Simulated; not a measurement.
# EuF, PBE: a self-consistent calculation at fixed positions

Program: an electronic-structure code (development build), plane waves with its own PAW datasets. The system is an isolated atom, molecule or cluster in a periodic box.

## Input

Lengths are in Å, energies in eV and positions fractional. Keys for the starting density, mixing and convergence are left out.

```yaml
crystal:
  lattice:
    - [7.327135, 0.0, 0.0]
    - [0.0, 11.074982, 0.0]
    - [0.0, 0.0, 6.871583]
  atoms:
    - { symbol: Eu, position: [0.383513, 0.592064, 0.641096] }
    - { symbol: F, position: [0.582031, 0.774722, 0.437322] }
kpoints:
  mp_grid: { grid: [1, 1, 1], shift: [0.0, 0.0, 0.0] }
magnetization:
  spin_polarized: false
scf:
  occupations: { method: fermi_dirac }
  lower_state_search: "off"
hamiltonian:
  pseudopotentials: { kind: paw }
  xc: pbe
basis:
  ecutwfc: 420
```

## Result

- Free energy: -9566.1779 eV per cell, -4783.0890 eV per atom (its zero depends on the PAW datasets)
- Energy extrapolated to zero smearing: -9565.6282 eV per cell
- Valence electrons: 24
- k-points at the start of the run: 1
- Spin: not polarised

Electrons near each atom are the smooth valence density's integral over a sphere (radii in Å: Eu 1.40, F 0.96). The spheres may overlap, only waves up to 11 Å⁻¹ are summed, and the values aren't ionic charges.

| Atom | Electrons |
|---|---|
| Eu 1 | 14.61 |
| F 2 | 6.57 |

Long-wave Fourier components of the smooth valence density, as its integral over the cell times exp(-iG·r), in electrons:

| h k l | d, Å | Re | Im |
|---|---|---|---|
| 0 1 0 | 11.075 | -11.9 | 15.7 |
| 1 0 0 | 7.327 | -17.1 | -6.21 |
| 0 0 1 | 6.872 | -15.7 | 8.37 |
| 1 1 0 | 6.111 | 9.41 | -3.30 |
| 1 -1 0 | 6.111 | 6.10 | 20.1 |
| 0 1 1 | 5.839 | 3.13 | -20.5 |
| 0 1 -1 | 5.839 | 9.44 | -1.74 |
| 0 2 0 | 5.537 | -0.97 | -10.3 |
| 1 0 1 | 5.012 | 19.6 | -2.83 |
| 1 0 -1 | 5.012 | 3.54 | 7.71 |
| 1 1 1 | 4.566 | -7.60 | 14.8 |
| 1 1 -1 | 4.566 | -0.54 | -7.62 |
| 1 -1 1 | 4.566 | -11.3 | -11.8 |
| 1 -1 -1 | 4.566 | 2.89 | -15.0 |

This state isn't known to be the ground state.
